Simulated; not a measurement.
# TeCu2RuO12, a composed functional: a self-consistent calculation at fixed positions

Program: an electronic-structure code (development build), plane waves with its own PAW datasets. The cell is a known structure type with other elements put in, then strained and with its atoms displaced. It was generated, and needn't be a real material.

## Input

Lengths are in Å, energies in eV and positions fractional. Keys for the starting density, mixing and convergence are left out.

```yaml
crystal:
  lattice:
    - [2.642862, 4.572078, 0.024718]
    - [-2.715719, 4.614142, 0.029035]
    - [-0.007893, 0.056739, 9.622682]
  atoms:
    - { symbol: Te, position: [0.0077, 0.981178, 0.001211] }
    - { symbol: Cu, position: [0.339102, 0.358049, 0.003924] }
    - { symbol: Cu, position: [0.656351, 0.689749, 0.993275] }
    - { symbol: Ru, position: [0.992978, 0.925951, 0.483143] }
    - { symbol: O, position: [0.228013, 0.786221, 0.110356] }
    - { symbol: O, position: [0.98389, 0.325301, 0.097503] }
    - { symbol: O, position: [0.698747, 0.989421, 0.132046] }
    - { symbol: O, position: [0.976417, 0.711796, 0.868073] }
    - { symbol: O, position: [0.687573, 0.274434, 0.890017] }
    - { symbol: O, position: [0.290288, 0.974628, 0.881302] }
    - { symbol: O, position: [0.288088, 0.719769, 0.372939] }
    - { symbol: O, position: [0.035675, 0.299954, 0.382343] }
    - { symbol: O, position: [0.723908, 0.972695, 0.359826] }
    - { symbol: O, position: [0.062924, 0.636592, 0.638327] }
    - { symbol: O, position: [0.698567, 0.311976, 0.630181] }
    - { symbol: O, position: [0.269218, 0.031622, 0.642919] }
kpoints:
  mp_grid: { grid: [4, 4, 2], shift: [0.5, 0.0, 0.0] }
magnetization:
  spin_polarized: false
scf:
  occupations: { method: fermi_dirac, width: 0.0127 }
  lower_state_search: "off"
hamiltonian:
  pseudopotentials: { kind: paw }
  xc: { exchange: r2scan, correlation: pbe }
basis:
  ecutwfc: 500
```

## Result

- Free energy: -32926.6677 eV per cell, -2057.9167 eV per atom (its zero depends on the PAW datasets)
- Energy extrapolated to zero smearing: -32926.6614 eV per cell
- Valence electrons: 142
- k-points at the start of the run: 16
- Spin: not polarised

Electrons near each atom are the smooth valence density's integral over a sphere (radii in Å: Te 1.40, Cu 1.40, Ru 1.40, O 0.95). The spheres may overlap, only waves up to 11 Å⁻¹ are summed, and the values aren't ionic charges.

| Atom | Electrons |
|---|---|
| Te 1 | 16.39 |
| Cu 2 | 18.26 |
| Cu 3 | 18.32 |
| Ru 4 | 15.51 |
| O 5 | 6.16 |
| O 6 | 5.59 |
| O 7 | 5.52 |
| O 8 | 5.55 |
| O 9 | 5.59 |
| O 10 | 5.66 |
| O 11 | 5.50 |
| O 12 | 5.19 |
| O 13 | 5.47 |
| O 14 | 5.27 |
| O 15 | 5.16 |
| O 16 | 5.14 |

Long-wave Fourier components of the smooth valence density, as its integral over the cell times exp(-iG·r), in electrons:

| h k l | d, Å | Re | Im |
|---|---|---|---|
| 0 0 1 | 9.622 | 39.0 | -0.09 |
| 0 0 2 | 4.811 | 57.8 | 3.40 |
| 0 1 0 | 4.660 | 15.8 | 10.1 |
| 1 0 0 | 4.597 | 17.9 | -2.84 |
| 1 1 0 | 4.592 | 14.5 | 8.95 |
| 0 1 1 | 4.206 | -9.52 | -4.65 |
| 0 1 -1 | 4.182 | -13.0 | 4.42 |
| 1 1 1 | 4.164 | -9.73 | -3.22 |
| 1 0 1 | 4.155 | -15.9 | -0.91 |
| 1 0 -1 | 4.140 | -17.8 | 3.12 |
| 1 1 -1 | 4.126 | -13.8 | -2.86 |
| 0 1 2 | 3.360 | -3.25 | 8.75 |
| 1 1 2 | 3.342 | 6.16 | 5.24 |
| 0 1 -2 | 3.335 | 6.76 | 1.90 |

This state isn't known to be the ground state.
